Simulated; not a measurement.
# ScAg, a composed functional: a self-consistent calculation at fixed positions

Program: an electronic-structure code (development build), plane waves with its own PAW datasets. The cell is a crystal's, with a point defect. It was generated, and needn't be a real material.

## Input

Lengths are in Å, energies in eV and positions fractional. Keys for the starting density, mixing and convergence are left out.

```yaml
crystal:
  lattice:
    - [3.264486, 0.031355, -0.014464]
    - [-1.605088, 2.847562, -0.003877]
    - [-0.023051, -0.020442, 5.229987]
  atoms:
    - { symbol: Sc, position: [0.329967, 0.619776, 0.278649] }
    - { symbol: Ag, position: [0.672957, 0.322309, 0.739309] }
kpoints:
  mp_grid: { grid: [6, 6, 4], shift: [0.0, 0.0, 0.0] }
magnetization:
  spin_polarized: false
scf:
  occupations: { method: fermi_dirac }
  lower_state_search: "off"
hamiltonian:
  pseudopotentials: { kind: paw }
  xc: { exchange: r2scan, correlation: pbe }
basis:
  ecutwfc: 500
```

## Result

- Free energy: -9743.5740 eV per cell, -4871.7870 eV per atom (its zero depends on the PAW datasets)
- Energy extrapolated to zero smearing: -9743.5399 eV per cell
- Valence electrons: 30
- k-points at the start of the run: 76
- Spin: not polarised

Electrons near each atom are the smooth valence density's integral over a sphere (radii in Å: Sc 1.40, Ag 1.40). The spheres may overlap, only waves up to 11 Å⁻¹ are summed, and the values aren't ionic charges.

| Atom | Electrons |
|---|---|
| Sc 1 | 9.32 |
| Ag 2 | 17.96 |

Long-wave Fourier components of the smooth valence density, as its integral over the cell times exp(-iG·r), in electrons:

| h k l | d, Å | Re | Im |
|---|---|---|---|
| 0 0 1 | 5.230 | -2.70 | 7.78 |
| 0 1 0 | 2.863 | -9.71 | -6.98 |
| 1 0 0 | 2.859 | -8.57 | 5.67 |
| 1 -1 0 | 2.813 | -8.61 | -4.10 |
| 0 0 2 | 2.615 | -16.4 | 0.45 |
| 1 0 -1 | 2.521 | 15.0 | 2.65 |
| 0 1 -1 | 2.519 | -12.2 | 0.94 |
| 0 1 1 | 2.503 | 14.2 | -0.86 |
| 1 0 1 | 2.497 | -13.2 | -2.29 |
| 1 -1 -1 | 2.481 | -12.9 | 4.67 |
| 1 -1 1 | 2.473 | 14.3 | -5.28 |
| 1 0 -2 | 1.941 | 3.37 | -3.59 |
| 0 1 -2 | 1.938 | 8.13 | 5.17 |
| 0 1 2 | 1.923 | 4.28 | 4.01 |

This state isn't known to be the ground state.
